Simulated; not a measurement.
# Mo2Ge2O10, PBE: a self-consistent calculation at fixed positions

Program: an electronic-structure code (development build), plane waves with its own PAW datasets. The cell is a known structure type with other elements put in, then strained and with its atoms displaced. It was generated, and needn't be a real material.

## Input

Lengths are in Å, energies in eV and positions fractional. Keys for the starting density, mixing and convergence are left out.

```yaml
crystal:
  lattice:
    - [3.819551, 3.687937, 0.00799]
    - [3.816091, -3.684385, -0.006914]
    - [3.567225, -0.011593, -6.596606]
  atoms:
    - { symbol: Mo, position: [0.726768, 0.25244, 0.495007] }
    - { symbol: Mo, position: [0.252591, 0.735586, 0.008734] }
    - { symbol: Ge, position: [0.83888, 0.628353, 0.764974] }
    - { symbol: Ge, position: [0.615663, 0.852732, 0.274514] }
    - { symbol: O, position: [0.089552, 0.40856, 0.26895] }
    - { symbol: O, position: [0.396063, 0.086298, 0.762025] }
    - { symbol: O, position: [0.904915, 0.868212, 0.596153] }
    - { symbol: O, position: [0.877716, 0.913605, 0.086598] }
    - { symbol: O, position: [0.084737, 0.533258, 0.859597] }
    - { symbol: O, position: [0.538862, 0.095267, 0.354514] }
    - { symbol: O, position: [0.808478, 0.369926, 0.729347] }
    - { symbol: O, position: [0.370631, 0.791635, 0.236133] }
    - { symbol: O, position: [0.551363, 0.549707, 0.943564] }
    - { symbol: O, position: [0.509997, 0.544138, 0.460266] }
kpoints:
  mp_grid: { grid: [4, 4, 3], shift: [0.5, 0.5, 0.0] }
magnetization:
  spin_polarized: false
scf:
  occupations: { method: cold, width: 0.2707 }
  lower_state_search: "off"
hamiltonian:
  pseudopotentials: { kind: paw }
  xc: pbe
basis:
  ecutwfc: 420
```

## Result

- Free energy: -24160.4445 eV per cell, -1725.7460 eV per atom (its zero depends on the PAW datasets)
- Energy extrapolated to zero smearing: -24160.4445 eV per cell
- Valence electrons: 116
- k-points at the start of the run: 24
- Spin: not polarised

Electrons near each atom are the smooth valence density's integral over a sphere (radii in Å: Mo 1.40, Ge 1.40, O 0.95). The spheres may overlap, only waves up to 11 Å⁻¹ are summed, and the values aren't ionic charges.

| Atom | Electrons |
|---|---|
| Mo 1 | 12.60 |
| Mo 2 | 12.68 |
| Ge 3 | 18.59 |
| Ge 4 | 17.77 |
| O 5 | 5.55 |
| O 6 | 5.52 |
| O 7 | 6.15 |
| O 8 | 5.89 |
| O 9 | 5.71 |
| O 10 | 5.85 |
| O 11 | 5.94 |
| O 12 | 5.99 |
| O 13 | 5.92 |
| O 14 | 5.77 |

Long-wave Fourier components of the smooth valence density, as its integral over the cell times exp(-iG·r), in electrons:

| h k l | d, Å | Re | Im |
|---|---|---|---|
| 0 0 1 | 6.597 | -1.06 | -0.10 |
| 1 0 0 | 4.972 | -8.33 | 19.8 |
| 0 1 0 | 4.958 | -7.22 | 21.2 |
| 0 1 1 | 4.878 | -0.26 | 3.83 |
| 1 0 1 | 4.872 | -0.09 | -3.00 |
| 1 1 1 | 3.815 | 1.75 | -2.98 |
| 1 -1 0 | 3.686 | -16.9 | 1.03 |
| 1 0 -1 | 3.436 | 14.2 | -35.3 |
| 0 1 -1 | 3.424 | -10.5 | 35.7 |
| 1 1 0 | 3.358 | -4.60 | 0.39 |
| 0 1 2 | 3.346 | 1.66 | -17.6 |
| 1 0 2 | 3.338 | 0.11 | -19.5 |
| 0 0 2 | 3.299 | -12.2 | 10.1 |
| 1 1 2 | 3.249 | 51.8 | 1.51 |

This state isn't known to be the ground state.
